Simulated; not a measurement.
# Ni5Zn5Cu4, r2SCAN: a self-consistent calculation at fixed positions

Program: an electronic-structure code (development build), plane waves with its own PAW datasets. The cell is a stack of two films. It was generated, and needn't be a real material.

## Input

Lengths are in Å, energies in eV and positions fractional. Keys for the starting density, mixing and convergence are left out.

```yaml
crystal:
  lattice:
    - [3.131156, -0.007976, -0.024283]
    - [-0.007976, 3.29292, 0.086434]
    - [-0.123706, 0.440326, 16.33654]
  atoms:
    - { symbol: Ni, position: [0.524304, 0.890892, 0.030432] }
    - { symbol: Ni, position: [0.511118, 0.917674, 0.171405] }
    - { symbol: Ni, position: [0.516574, 0.904813, 0.308434] }
    - { symbol: Zn, position: [0.017362, 0.400194, 0.103379] }
    - { symbol: Zn, position: [0.013231, 0.409867, 0.245618] }
    - { symbol: Zn, position: [0.016995, 0.397695, 0.380416] }
    - { symbol: Zn, position: [0.796272, 0.517171, 0.509348] }
    - { symbol: Zn, position: [0.799115, 0.503254, 0.775734] }
    - { symbol: Ni, position: [0.287824, 0.528624, 0.645165] }
    - { symbol: Ni, position: [0.298587, 0.516427, 0.910454] }
    - { symbol: Cu, position: [0.303154, 0.002803, 0.50807] }
    - { symbol: Cu, position: [0.302397, 0.013001, 0.776901] }
    - { symbol: Cu, position: [0.806943, 0.015515, 0.643996] }
    - { symbol: Cu, position: [0.809136, 0.999444, 0.913472] }
kpoints:
  mp_grid: { grid: [6, 6, 2], shift: [0.5, 0.0, 0.5] }
magnetization:
  spin_polarized: false
scf:
  occupations: { method: fermi_dirac, width: 0.0113 }
  lower_state_search: "off"
hamiltonian:
  pseudopotentials: { kind: paw }
  xc: r2scan
basis:
  ecutwfc: 500
```

## Result

- Free energy: -72376.0565 eV per cell, -5169.7183 eV per atom (its zero depends on the PAW datasets)
- Energy extrapolated to zero smearing: -72376.0555 eV per cell
- Valence electrons: 226
- k-points at the start of the run: 36
- Spin: not polarised

Electrons near each atom are the smooth valence density's integral over a sphere (radii in Å: Ni 1.38, Zn 1.40, Cu 1.40). The spheres may overlap, only waves up to 11 Å⁻¹ are summed, and the values aren't ionic charges.

| Atom | Electrons |
|---|---|
| Ni 1 | 17.81 |
| Ni 2 | 17.94 |
| Ni 3 | 17.83 |
| Zn 4 | 11.58 |
| Zn 5 | 11.84 |
| Zn 6 | 11.64 |
| Zn 7 | 11.84 |
| Zn 8 | 11.81 |
| Ni 9 | 17.97 |
| Ni 10 | 17.84 |
| Cu 11 | 18.94 |
| Cu 12 | 19.03 |
| Cu 13 | 19.05 |
| Cu 14 | 19.14 |

Long-wave Fourier components of the smooth valence density, as its integral over the cell times exp(-iG·r), in electrons:

| h k l | d, Å | Re | Im |
|---|---|---|---|
| 0 0 1 | 16.318 | 3.77 | 17.2 |
| 0 0 2 | 8.159 | -5.08 | -5.77 |
| 0 0 3 | 5.439 | 0.98 | 19.8 |
| 0 0 4 | 4.080 | -2.61 | 4.28 |
| 0 1 0 | 3.289 | 28.1 | 11.0 |
| 0 0 5 | 3.264 | -24.7 | 4.84 |
| 0 1 1 | 3.258 | 9.89 | 8.84 |
| 0 1 -1 | 3.192 | 3.45 | 8.42 |
| 1 0 0 | 3.131 | -17.1 | -8.69 |
| 0 1 2 | 3.109 | 4.96 | -1.47 |
| 1 0 -1 | 3.083 | -18.7 | -0.95 |
| 1 0 1 | 3.066 | -6.04 | 14.8 |
| 0 1 -2 | 2.996 | -2.79 | 8.28 |
| 1 0 -2 | 2.938 | -2.82 | -4.39 |

This state isn't known to be the ground state.
